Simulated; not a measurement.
# Au3Tl3Lu3, a composed functional: a self-consistent calculation at fixed positions

Program: an electronic-structure code (development build), plane waves with its own PAW datasets. The cell is a known structure type with other elements put in, then strained and with its atoms displaced. It was generated, and needn't be a real material.

## Input

Lengths are in Å, energies in eV and positions fractional. Keys for the starting density, mixing and convergence are left out.

```yaml
crystal:
  lattice:
    - [3.997511, 6.804555, -0.278054]
    - [-3.875762, 6.734263, -0.111395]
    - [-0.080684, -0.108855, 3.712511]
  atoms:
    - { symbol: Au, position: [0.998978, 0.988146, 0.502253] }
    - { symbol: Tl, position: [0.251383, 0.75669, 0.011801] }
    - { symbol: Tl, position: [0.761045, 0.992785, 0.979266] }
    - { symbol: Tl, position: [0.026369, 0.19136, 0.070901] }
    - { symbol: Au, position: [0.344559, 0.370696, 0.000163] }
    - { symbol: Au, position: [0.668292, 0.673425, 0.019075] }
    - { symbol: Lu, position: [0.572701, 0.40915, 0.450491] }
    - { symbol: Lu, position: [0.38304, 0.011723, 0.522381] }
    - { symbol: Lu, position: [0.004925, 0.557931, 0.535649] }
kpoints:
  mp_grid: { grid: [3, 3, 5], shift: [0.0, 0.0, 0.0] }
magnetization:
  spin_polarized: false
scf:
  occupations: { method: gaussian, width: 0.252 }
  lower_state_search: "off"
hamiltonian:
  pseudopotentials: { kind: paw }
  xc: { exchange: r2scan, correlation: pbe }
basis:
  ecutwfc: 500
```

## Result

- Free energy: -118081.4982 eV per cell, -13120.1665 eV per atom (its zero depends on the PAW datasets)
- Energy extrapolated to zero smearing: -118081.4705 eV per cell
- Valence electrons: 171
- k-points at the start of the run: 23
- Spin: not polarised

Electrons near each atom are the smooth valence density's integral over a sphere (radii in Å: Au 1.40, Tl 1.40, Lu 1.40). The spheres may overlap, only waves up to 11 Å⁻¹ are summed, and the values aren't ionic charges.

| Atom | Electrons |
|---|---|
| Au 1 | 18.42 |
| Tl 2 | 11.60 |
| Tl 3 | 11.52 |
| Tl 4 | 11.70 |
| Au 5 | 18.11 |
| Au 6 | 17.91 |
| Lu 7 | 22.92 |
| Lu 8 | 22.80 |
| Lu 9 | 22.76 |

Long-wave Fourier components of the smooth valence density, as its integral over the cell times exp(-iG·r), in electrons:

| h k l | d, Å | Re | Im |
|---|---|---|---|
| 1 0 0 | 6.848 | -3.69 | -6.96 |
| 1 1 0 | 6.760 | 1.44 | 0.74 |
| 0 1 0 | 6.753 | -4.61 | -0.57 |
| 2 1 0 | 3.938 | -0.24 | 12.2 |
| 1 -1 0 | 3.933 | 17.3 | -19.5 |
| 1 2 0 | 3.884 | 16.3 | -30.2 |
| 0 0 1 | 3.705 | -17.6 | -3.60 |
| 2 0 0 | 3.424 | 24.5 | 2.35 |
| 2 2 0 | 3.380 | 23.6 | 13.9 |
| 0 2 0 | 3.376 | 38.1 | 2.15 |
| 1 0 -1 | 3.353 | -11.2 | -0.67 |
| 1 1 -1 | 3.331 | 5.08 | 14.9 |
| 0 1 1 | 3.259 | -9.15 | 10.9 |
| 0 1 -1 | 3.238 | 1.68 | 2.68 |

This state isn't known to be the ground state.
